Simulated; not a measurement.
# Gd3HfMo2Si4C2, r2SCAN: a self-consistent calculation at fixed positions

Program: an electronic-structure code (development build), plane waves with its own PAW datasets. The cell is a crystal's, with a point defect. It was generated, and needn't be a real material.

## Input

Lengths are in Å, energies in eV and positions fractional. Keys for the starting density, mixing and convergence are left out.

```yaml
crystal:
  lattice:
    - [6.866608, 0.098695, 0.002123]
    - [0.098695, 6.985998, 0.057015]
    - [0.001276, 0.034252, 4.223684]
  atoms:
    - { symbol: Gd, position: [0.167413, 0.670337, 0.482969] }
    - { symbol: Hf, position: [0.329123, 0.165543, 0.495869] }
    - { symbol: Gd, position: [0.823343, 0.327963, 0.502778] }
    - { symbol: Gd, position: [0.671632, 0.841364, 0.505144] }
    - { symbol: Mo, position: [0.000941, 0.993563, 0.973163] }
    - { symbol: Mo, position: [0.509027, 0.489525, 0.017723] }
    - { symbol: Si, position: [0.389667, 0.866311, 0.021521] }
    - { symbol: Si, position: [0.123033, 0.37439, 0.991844] }
    - { symbol: Si, position: [0.630914, 0.130899, 0.00011] }
    - { symbol: Si, position: [0.878222, 0.62116, 0.993518] }
    - { symbol: C, position: [0.985166, 0.001478, 0.504188] }
    - { symbol: C, position: [0.498927, 0.505769, 0.501464] }
kpoints:
  mp_grid: { grid: [3, 3, 4], shift: [0.0, 0.0, 0.0] }
magnetization:
  spin_polarized: false
scf:
  occupations: { method: gaussian, width: 0.083 }
  lower_state_search: standard
hamiltonian:
  pseudopotentials: { kind: paw }
  xc: r2scan
total_charge: -1
basis:
  ecutwfc: 500
```

## Result

- Free energy: -56734.5859 eV per cell, -4727.8822 eV per atom (its zero depends on the PAW datasets)
- Energy extrapolated to zero smearing: -56734.5708 eV per cell
- Valence electrons: 133
- k-points at the start of the run: 19
- Spin: not polarised

Electrons near each atom are the smooth valence density's integral over a sphere (radii in Å: Gd 1.40, Hf 1.40, Mo 1.40, Si 1.40, C 1.06). The spheres may overlap, only waves up to 11 Å⁻¹ are summed, and the values aren't ionic charges.

| Atom | Electrons |
|---|---|
| Gd 1 | 16.06 |
| Hf 2 | 23.84 |
| Gd 3 | 16.10 |
| Gd 4 | 16.10 |
| Mo 5 | 12.84 |
| Mo 6 | 12.83 |
| Si 7 | 3.53 |
| Si 8 | 3.56 |
| Si 9 | 3.61 |
| Si 10 | 3.62 |
| C 11 | 3.84 |
| C 12 | 3.79 |

Long-wave Fourier components of the smooth valence density, as its integral over the cell times exp(-iG·r), in electrons:

| h k l | d, Å | Re | Im |
|---|---|---|---|
| 0 1 0 | 6.983 | 5.27 | -7.38 |
| 1 0 0 | 6.864 | -3.87 | -5.10 |
| 1 1 0 | 4.967 | 3.36 | 1.60 |
| 1 -1 0 | 4.827 | 12.9 | -7.86 |
| 0 0 1 | 4.223 | -38.1 | -0.70 |
| 0 1 1 | 3.640 | -4.48 | 9.15 |
| 1 0 1 | 3.598 | 1.34 | 8.70 |
| 1 0 -1 | 3.597 | 5.70 | 3.82 |
| 0 1 -1 | 3.588 | -5.70 | 3.39 |
| 0 2 0 | 3.492 | -4.19 | -4.22 |
| 2 0 0 | 3.432 | -6.69 | 4.66 |
| 1 1 1 | 3.236 | 26.6 | -0.41 |
| 1 1 -1 | 3.199 | 24.7 | -0.51 |
| 1 -1 -1 | 3.196 | 16.8 | 2.99 |

This state isn't known to be the ground state.
